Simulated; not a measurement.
# NiSnF6, a composed functional: a self-consistent calculation at fixed positions

Program: an electronic-structure code (development build), plane waves with its own PAW datasets. The cell is strained, with displaced atoms. It was generated, and needn't be a real material.

## Input

Lengths are in Å, energies in eV and positions fractional. Keys for the starting density, mixing and convergence are left out.

```yaml
crystal:
  lattice:
    - [2.557176, 4.329189, -0.030811]
    - [-2.50568, 4.299457, -0.002903]
    - [-2.547696, 1.405906, 4.395992]
  atoms:
    - { symbol: Ni, position: [0.500537, 0.985039, 0.514068] }
    - { symbol: Sn, position: [0.003793, 0.997974, 0.016973] }
    - { symbol: F, position: [0.43223, 0.531883, 0.258322] }
    - { symbol: F, position: [0.026432, 0.166428, 0.241052] }
    - { symbol: F, position: [0.813259, 0.754679, 0.250427] }
    - { symbol: F, position: [0.582041, 0.444418, 0.754964] }
    - { symbol: F, position: [0.980322, 0.838776, 0.750924] }
    - { symbol: F, position: [0.194735, 0.228107, 0.757852] }
kpoints:
  mp_grid: { grid: [3, 3, 3], shift: [0, 0, 0] }
magnetization:
  spin_polarized: false
scf:
  occupations: { method: fermi_dirac }
hamiltonian:
  pseudopotentials: { kind: paw }
  xc:
    exchange: pbe
    correlation: pbe
    exx: [{ coeff: 0.344, omega: 0.569 }, { coeff: 0.074 }]
basis:
  ecutwfc: 420
```

## Result

The hybrid ran on the mesh above. Its free energy and density were then corrected to a 4×5×4 mesh, by adding the change that a PBE run showed between the two meshes.

- Free energy: -16712.8694 eV per cell, -2089.1087 eV per atom (its zero depends on the PAW datasets)
- Valence electrons: 74
- k-points at the start of the run: 14
- Spin: not polarised

Electrons near each atom are the smooth valence density's integral over a sphere (radii in Å: Ni 1.38, Sn 1.40, F 0.96). The spheres may overlap, only waves up to 11 Å⁻¹ are summed, and the values aren't ionic charges.

| Atom | Electrons |
|---|---|
| Ni 1 | 16.60 |
| Sn 2 | 13.60 |
| F 3 | 6.77 |
| F 4 | 6.88 |
| F 5 | 6.79 |
| F 6 | 6.79 |
| F 7 | 6.79 |
| F 8 | 6.79 |

Long-wave Fourier components of the smooth valence density, as the integral over the cell of the density times exp(-iG·r), in electrons:

| h k l | d, Å | Re | Im |
|---|---|---|---|
| 0 0 1 | 4.387 | -4.45 | 0.30 |
| 1 0 0 | 4.147 | 0.77 | -0.06 |
| 0 1 1 | 4.132 | 0.37 | -0.60 |
| 1 1 0 | 4.109 | 0.73 | -1.58 |
| 1 0 -1 | 3.675 | 20.0 | 1.82 |
| 0 1 0 | 3.616 | 19.1 | 0.58 |
| 1 1 1 | 3.595 | 19.6 | -0.90 |
| 0 1 2 | 2.630 | 23.0 | -2.76 |
| 1 1 -1 | 2.626 | 22.3 | 1.94 |
| 1 0 1 | 2.616 | 23.5 | -2.20 |
| 1 -1 -1 | 2.531 | 8.04 | 0.97 |
| 2 1 0 | 2.513 | 6.55 | 0.77 |
| 1 2 1 | 2.488 | 3.27 | 0.27 |
| 1 0 -2 | 2.271 | -9.85 | 0.05 |

This state isn't known to be the ground state. Spin polarisation was switched off, and a magnetic state may lie much lower.
